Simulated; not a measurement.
# MgCl2O2H4, a composed functional: a self-consistent calculation at fixed positions

Program: an electronic-structure code (development build), plane waves with its own PAW datasets. The cell is disordered. It was generated, and needn't be a real material.

## Input

Lengths are in Å, energies in eV and positions fractional. Keys for the starting density, mixing and convergence are left out.

```yaml
crystal:
  lattice:
    - [4.701199, -0.865646, -0.452071]
    - [0.05791, 5.186793, 0.820681]
    - [0.83576, -0.427999, 5.247677]
  atoms:
    - { symbol: Mg, position: [0.998178, 0.875151, 0.82673] }
    - { symbol: Cl, position: [0.646083, 0.091457, 0.393133] }
    - { symbol: Cl, position: [0.330686, 0.496874, 0.519495] }
    - { symbol: O, position: [0.091812, 0.348614, 0.116914] }
    - { symbol: O, position: [0.716403, 0.338976, 0.793073] }
    - { symbol: H, position: [0.168702, 0.038903, 0.337572] }
    - { symbol: H, position: [0.404543, 0.153239, 0.045623] }
    - { symbol: H, position: [0.405386, 0.635467, 0.965032] }
    - { symbol: H, position: [0.69693, 0.495347, 0.138835] }
kpoints:
  mp_grid: { grid: [4, 4, 4], shift: [0.0, 0.0, 0.5] }
magnetization:
  spin_polarized: false
scf:
  occupations: { method: fermi_dirac }
  lower_state_search: "off"
hamiltonian:
  pseudopotentials: { kind: paw }
  xc: { exchange: { pbe: 0.34, rpw86: 0.66 }, correlation: lyp }
basis:
  ecutwfc: 420
```

## Result

- Free energy: -5307.5478 eV per cell, -589.7275 eV per atom (its zero depends on the PAW datasets)
- Energy extrapolated to zero smearing: -5307.4614 eV per cell
- Valence electrons: 40
- k-points at the start of the run: 32
- Spin: not polarised

Electrons near each atom are the smooth valence density's integral over a sphere (radii in Å: Mg 1.40, Cl 1.28, O 0.95, H 0.66). The spheres may overlap, only waves up to 11 Å⁻¹ are summed, and the values aren't ionic charges.

| Atom | Electrons |
|---|---|
| Mg 1 | 8.36 |
| Cl 2 | 6.00 |
| Cl 3 | 5.98 |
| O 4 | 5.22 |
| O 5 | 5.22 |
| H 6 | 0.44 |
| H 7 | 0.41 |
| H 8 | 0.45 |
| H 9 | 0.41 |

Long-wave Fourier components of the smooth valence density, as its integral over the cell times exp(-iG·r), in electrons:

| h k l | d, Å | Re | Im |
|---|---|---|---|
| 0 0 1 | 5.293 | 1.08 | 4.89 |
| 0 1 0 | 5.142 | -1.30 | -6.57 |
| 1 0 0 | 4.702 | 4.49 | 1.15 |
| 0 1 1 | 3.870 | -4.98 | 1.24 |
| 1 -1 0 | 3.851 | 0.32 | 0.69 |
| 1 0 1 | 3.686 | 5.21 | 4.65 |
| 0 1 -1 | 3.530 | 5.31 | -0.70 |
| 1 0 -1 | 3.367 | 12.4 | -3.74 |
| 1 1 0 | 3.183 | 6.84 | 7.80 |
| 1 -1 1 | 3.123 | 11.9 | -0.60 |
| 1 -1 -1 | 3.106 | -7.45 | -7.38 |
| 1 1 1 | 2.883 | -3.87 | 6.39 |
| 0 0 2 | 2.647 | -2.79 | 5.64 |
| 1 1 -1 | 2.596 | 2.60 | -14.0 |

This state isn't known to be the ground state.
